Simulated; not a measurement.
# Ba2Cr2O6, r2SCAN: a self-consistent calculation at fixed positions

Program: an electronic-structure code (development build), plane waves with its own PAW datasets. The cell is a known structure type with other elements put in, at an estimated volume. It was generated, and needn't be a real material.

## Input

Lengths are in Å, energies in eV and positions fractional. Keys for the starting density, mixing and convergence are left out.

```yaml
crystal:
  lattice:
    - [7.90650063, 0.0, 0.0]
    - [0.0, 3.95325032, 0.0]
    - [0.0, 0.0, 3.97123896]
  atoms:
    - { symbol: Ba, position: [0.0, 0.0, 0.0] }
    - { symbol: Ba, position: [0.5, 0.0, 0.0] }
    - { symbol: Cr, position: [0.25, 0.5, 0.5] }
    - { symbol: Cr, position: [0.75, 0.5, 0.5] }
    - { symbol: O, position: [0.25, 0.5, 0.0] }
    - { symbol: O, position: [0.75, 0.5, 0.0] }
    - { symbol: O, position: [0.25, 0.0, 0.5] }
    - { symbol: O, position: [0.75, 0.0, 0.5] }
    - { symbol: O, position: [0.0, 0.5, 0.5] }
    - { symbol: O, position: [0.5, 0.5, 0.5] }
kpoints:
  mp_grid: { grid: [3, 5, 5], shift: [0.5, 0.5, 0.0] }
magnetization:
  spin_polarized: true
scf:
  occupations: { method: fermi_dirac }
hamiltonian:
  pseudopotentials: { kind: paw }
  xc: r2scan
basis:
  ecutwfc: 500
```

## Result

- Free energy: -22116.0371 eV per cell, -2211.6037 eV per atom (its zero depends on the PAW datasets)
- Energy extrapolated to zero smearing: -22115.9395 eV per cell
- Valence electrons: 84
- k-points at the start of the run: 38 (the crystal's symmetry wasn't imposed)
- Spin: collinear
- Total spin moment of the cell: about 0.0 μB

Electrons near each atom are the smooth valence density's integral over a sphere (radii in Å: Ba 1.40, Cr 1.40, O 0.95). The spheres may overlap, only waves up to 11 Å⁻¹ are summed, and the values aren't ionic charges. The spin moments are the program's own, from other spheres that don't overlap.

| Atom | Electrons | Spin moment, μB |
|---|---|---|
| Ba 1 | 7.45 | 0.00 |
| Ba 2 | 7.45 | 0.00 |
| Cr 3 | 14.00 | -1.79 |
| Cr 4 | 14.00 | 1.79 |
| O 5 | 5.70 | 0.07 |
| O 6 | 5.70 | -0.07 |
| O 7 | 5.70 | 0.07 |
| O 8 | 5.70 | -0.07 |
| O 9 | 5.72 | 0.00 |
| O 10 | 5.72 | 0.00 |

Long-wave Fourier components of the smooth valence density, as the integral over the cell of the density times exp(-iG·r), in electrons:

| h k l | d, Å | Re | Im |
|---|---|---|---|
| 0 0 1 | 3.971 | -21.2 | 0.00 |
| 0 1 0 | 3.953 | -21.2 | 0.00 |
| 2 0 0 | 3.953 | -21.1 | 0.00 |
| 0 1 1 | 2.802 | 14.9 | 0.00 |
| 0 1 -1 | 2.802 | 14.9 | 0.00 |
| 2 0 1 | 2.802 | 14.8 | 0.00 |
| 2 0 -1 | 2.802 | 14.8 | 0.00 |
| 2 1 0 | 2.795 | 14.8 | 0.00 |
| 2 -1 0 | 2.795 | 14.8 | 0.00 |
| 2 1 1 | 2.286 | 10.0 | 0.00 |
| 2 1 -1 | 2.286 | 10.0 | 0.00 |
| 2 -1 1 | 2.286 | 10.0 | 0.00 |
| 2 -1 -1 | 2.286 | 10.0 | 0.00 |
| 0 0 2 | 1.986 | 32.7 | 0.00 |

This state isn't known to be the ground state.
